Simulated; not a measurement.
# Cl6PdZn, r2SCAN with spin-orbit coupling: a self-consistent calculation at fixed positions

Program: an electronic-structure code (development build), plane waves with its own PAW datasets. The cell is a known structure type with other elements put in, at an estimated volume. It was generated, and needn't be a real material.

## Input

Lengths are in Å, energies in eV and positions fractional. Keys for the starting density, mixing and convergence are left out.

```yaml
crystal:
  lattice:
    - [3.146853, 5.450502, 0.0]
    - [-3.146853, 5.450502, 0.0]
    - [0.0, -3.633668, 5.802072]
  atoms:
    - { symbol: Cl, position: [0.244, 0.624, 0.775] }
    - { symbol: Cl, position: [0.907, 0.244, 0.775] }
    - { symbol: Cl, position: [0.624, 0.907, 0.775] }
    - { symbol: Cl, position: [0.756, 0.376, 0.225] }
    - { symbol: Cl, position: [0.093, 0.756, 0.225] }
    - { symbol: Cl, position: [0.376, 0.093, 0.225] }
    - { symbol: Pd, position: [0.0, 0.0, 0.0], spin: 1, spin_axis: [0.0, -0.53077, 0.84751] }
    - { symbol: Zn, position: [0.5, 0.5, 0.5] }
kpoints:
  mp_grid: { grid: [4, 4, 3], shift: [0.0, 0.0, 0.0] }
magnetization:
  noncollinear: true
  spin_orbit: true
scf:
  occupations: { method: fermi_dirac }
hamiltonian:
  pseudopotentials: { kind: paw_fr }
  xc: r2scan
basis:
  ecutwfc: 500
```

## Result

- Free energy: -16806.2888 eV per cell, -2100.7861 eV per atom (its zero depends on the PAW datasets)
- Energy extrapolated to zero smearing: -16806.2860 eV per cell
- Valence electrons: 72
- k-points at the start of the run: 26
- Spin: spinor wavefunctions, with every site's spin moment under 0.01 μB

Electrons near each atom are the smooth valence density's integral over a sphere (radii in Å: Cl 1.28, Pd 1.40, Zn 1.40). The spheres may overlap, only waves up to 11 Å⁻¹ are summed, and the values aren't ionic charges.

| Atom | Electrons |
|---|---|
| Cl 1 | 6.16 |
| Cl 2 | 6.16 |
| Cl 3 | 6.16 |
| Cl 4 | 6.16 |
| Cl 5 | 6.16 |
| Cl 6 | 6.16 |
| Pd 7 | 17.34 |
| Zn 8 | 10.68 |

Long-wave Fourier components of the smooth valence density, as its integral over the cell times exp(-iG·r), in electrons:

| h k l | d, Å | Re | Im |
|---|---|---|---|
| 0 0 1 | 5.802 | 10.6 | 0.00 |
| 0 1 0 | 5.202 | 6.69 | 0.00 |
| 1 0 0 | 5.202 | 6.69 | 0.00 |
| 1 1 -1 | 5.202 | 6.69 | 0.00 |
| 0 1 -1 | 4.619 | 27.1 | 0.00 |
| 1 0 -1 | 4.619 | 27.1 | 0.00 |
| 1 1 0 | 4.619 | 27.1 | 0.00 |
| 0 1 1 | 3.401 | 19.2 | 0.00 |
| 1 0 1 | 3.401 | 19.2 | 0.00 |
| 1 1 -2 | 3.401 | 19.2 | 0.00 |
| 1 -1 0 | 3.147 | 9.66 | 0.00 |
| 1 2 -1 | 3.147 | 9.66 | 0.00 |
| 2 1 -1 | 3.147 | 9.66 | 0.00 |
| 0 1 -2 | 2.934 | 2.46 | 0.00 |

This state isn't known to be the ground state.
